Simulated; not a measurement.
# Rb2Li2Ge8, r2SCAN: a self-consistent calculation at fixed positions

Program: an electronic-structure code (development build), plane waves with its own PAW datasets. The cell is a known structure type with other elements put in, at an estimated volume. It was generated, and needn't be a real material.

## Input

Lengths are in Å, energies in eV and positions fractional. Keys for the starting density, mixing and convergence are left out.

```yaml
crystal:
  lattice:
    - [0.0, 6.475509, 0.0]
    - [6.475509, 0.0, 0.0]
    - [3.237755, 3.237755, -5.573548]
  atoms:
    - { symbol: Rb, position: [0.25, 0.25, 0.5] }
    - { symbol: Rb, position: [0.75, 0.75, 0.5] }
    - { symbol: Li, position: [0.0, 0.0, 0.0] }
    - { symbol: Li, position: [0.5, 0.5, 0.0] }
    - { symbol: Ge, position: [0.7095, 0.5245, 0.266] }
    - { symbol: Ge, position: [0.5245, 0.0245, 0.266] }
    - { symbol: Ge, position: [0.0245, 0.2095, 0.266] }
    - { symbol: Ge, position: [0.2095, 0.7095, 0.266] }
    - { symbol: Ge, position: [0.7905, 0.2905, 0.734] }
    - { symbol: Ge, position: [0.9755, 0.7905, 0.734] }
    - { symbol: Ge, position: [0.4755, 0.9755, 0.734] }
    - { symbol: Ge, position: [0.2905, 0.4755, 0.734] }
kpoints:
  mp_grid: { grid: [3, 3, 3], shift: [0.0, 0.0, 0.0] }
magnetization:
  spin_polarized: false
scf:
  occupations: { method: fermi_dirac }
  lower_state_search: "off"
hamiltonian:
  pseudopotentials: { kind: paw }
  xc: r2scan
basis:
  ecutwfc: 500
```

## Result

- Free energy: -41375.9992 eV per cell, -3447.9999 eV per atom (its zero depends on the PAW datasets)
- Energy extrapolated to zero smearing: -41375.8476 eV per cell
- Valence electrons: 136
- k-points at the start of the run: 6
- Spin: not polarised

Electrons near each atom are the smooth valence density's integral over a sphere (radii in Å: Rb 1.40, Li 1.40, Ge 1.40). The spheres may overlap, only waves up to 11 Å⁻¹ are summed, and the values aren't ionic charges.

| Atom | Electrons |
|---|---|
| Rb 1 | 7.90 |
| Rb 2 | 7.90 |
| Li 3 | 2.78 |
| Li 4 | 2.78 |
| Ge 5 | 12.70 |
| Ge 6 | 12.70 |
| Ge 7 | 12.70 |
| Ge 8 | 12.70 |
| Ge 9 | 12.70 |
| Ge 10 | 12.70 |
| Ge 11 | 12.70 |
| Ge 12 | 12.70 |

Long-wave Fourier components of the smooth valence density, as its integral over the cell times exp(-iG·r), in electrons:

| h k l | d, Å | Re | Im |
|---|---|---|---|
| 0 0 1 | 5.574 | -18.8 | 0.00 |
| 1 -1 0 | 4.579 | -11.2 | 0.00 |
| 1 1 1 | 4.579 | -11.2 | 0.00 |
| 1 1 2 | 3.538 | -3.41 | 0.00 |
| 1 -1 -1 | 3.538 | -3.41 | 0.00 |
| 1 -1 1 | 3.538 | -3.41 | 0.00 |
| 1 1 0 | 3.538 | -3.41 | 0.00 |
| 0 2 1 | 3.238 | -19.2 | 0.00 |
| 2 0 1 | 3.238 | -19.2 | 0.00 |
| 1 2 2 | 2.803 | 37.9 | 0.00 |
| 1 -2 -1 | 2.803 | -37.9 | 0.00 |
| 2 1 2 | 2.803 | -37.9 | 0.00 |
| 2 -1 0 | 2.803 | 37.9 | 0.00 |
| 2 -1 1 | 2.803 | 37.9 | 0.00 |

This state isn't known to be the ground state.
